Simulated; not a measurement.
# Pb2Ti2O6, r2SCAN +U: a self-consistent calculation at fixed positions

Program: an electronic-structure code (development build), plane waves with its own PAW datasets. The cell matches entry 1011028 of the Crystallography Open Database, at 1.012 times its volume per atom.

## Input

Lengths are in Å, energies in eV and positions fractional. Keys for the starting density, mixing and convergence are left out.

```yaml
crystal:
  lattice:
    - [4.01649664, 0.0, 3.89098112]
    - [0.0, 4.22836683, 0.0]
    - [4.01649664, 0.0, -3.89098112]
  atoms:
    - { symbol: Pb, position: [0.0, 0.0, 0.0] }
    - { symbol: Pb, position: [0.5, 0.0, 0.5] }
    - { symbol: Ti, position: [0.0, 0.5, 0.5] }
    - { symbol: Ti, position: [0.5, 0.5, 0.0] }
    - { symbol: O, position: [0.25, 0.5, 0.25] }
    - { symbol: O, position: [0.75, 0.5, 0.75] }
    - { symbol: O, position: [0.0, 0.0, 0.5] }
    - { symbol: O, position: [0.5, 0.0, 0.0] }
    - { symbol: O, position: [0.25, 0.5, 0.75] }
    - { symbol: O, position: [0.75, 0.5, 0.25] }
kpoints:
  mp_grid: { grid: [3, 4, 3], shift: [0.5, 0.0, 0.5] }
magnetization:
  spin_polarized: true
scf:
  occupations: { method: fermi_dirac }
hamiltonian:
  pseudopotentials: { kind: paw }
  xc: r2scan
  hubbard:
    projectors: all-electron-ortho-atomic
    sites: [{ species: Ti, l: d, u_eff: 3.32 }]
basis:
  ecutwfc: 500
```

## Result

- Free energy: -32265.4367 eV per cell, -3226.5437 eV per atom (its zero depends on the PAW datasets)
- Energy extrapolated to zero smearing: -32265.4367 eV per cell
- Valence electrons: 88
- k-points at the start of the run: 12
- Spin: collinear, with every site's spin moment under 0.01 μB

Electrons near each atom are the smooth valence density's integral over a sphere (radii in Å: Pb 1.40, Ti 1.40, O 0.95). The spheres may overlap, only waves up to 11 Å⁻¹ are summed, and the values aren't ionic charges.

| Atom | Electrons |
|---|---|
| Pb 1 | 11.72 |
| Pb 2 | 11.72 |
| Ti 3 | 11.40 |
| Ti 4 | 11.40 |
| O 5 | 5.75 |
| O 6 | 5.75 |
| O 7 | 5.66 |
| O 8 | 5.66 |
| O 9 | 5.70 |
| O 10 | 5.70 |

Long-wave Fourier components of the smooth valence density, as the integral over the cell of the density times exp(-iG·r), in electrons:

| h k l | d, Å | Re | Im |
|---|---|---|---|
| 0 1 0 | 4.228 | -8.61 | 0.00 |
| 1 0 1 | 4.016 | -8.58 | 0.00 |
| 1 0 -1 | 3.891 | -8.55 | 0.00 |
| 1 1 1 | 2.912 | 19.3 | 0.00 |
| 1 -1 1 | 2.912 | 19.3 | 0.00 |
| 1 1 -1 | 2.863 | 18.9 | 0.00 |
| 1 -1 -1 | 2.863 | 18.9 | 0.00 |
| 0 0 2 | 2.795 | 18.4 | 0.00 |
| 2 0 0 | 2.795 | 18.4 | 0.00 |
| 0 1 2 | 2.332 | 21.8 | 0.00 |
| 0 1 -2 | 2.332 | 21.8 | 0.00 |
| 2 1 0 | 2.332 | 21.8 | 0.00 |
| 2 -1 0 | 2.332 | 21.8 | 0.00 |
| 0 2 0 | 2.114 | 39.4 | 0.00 |

This state isn't known to be the ground state.
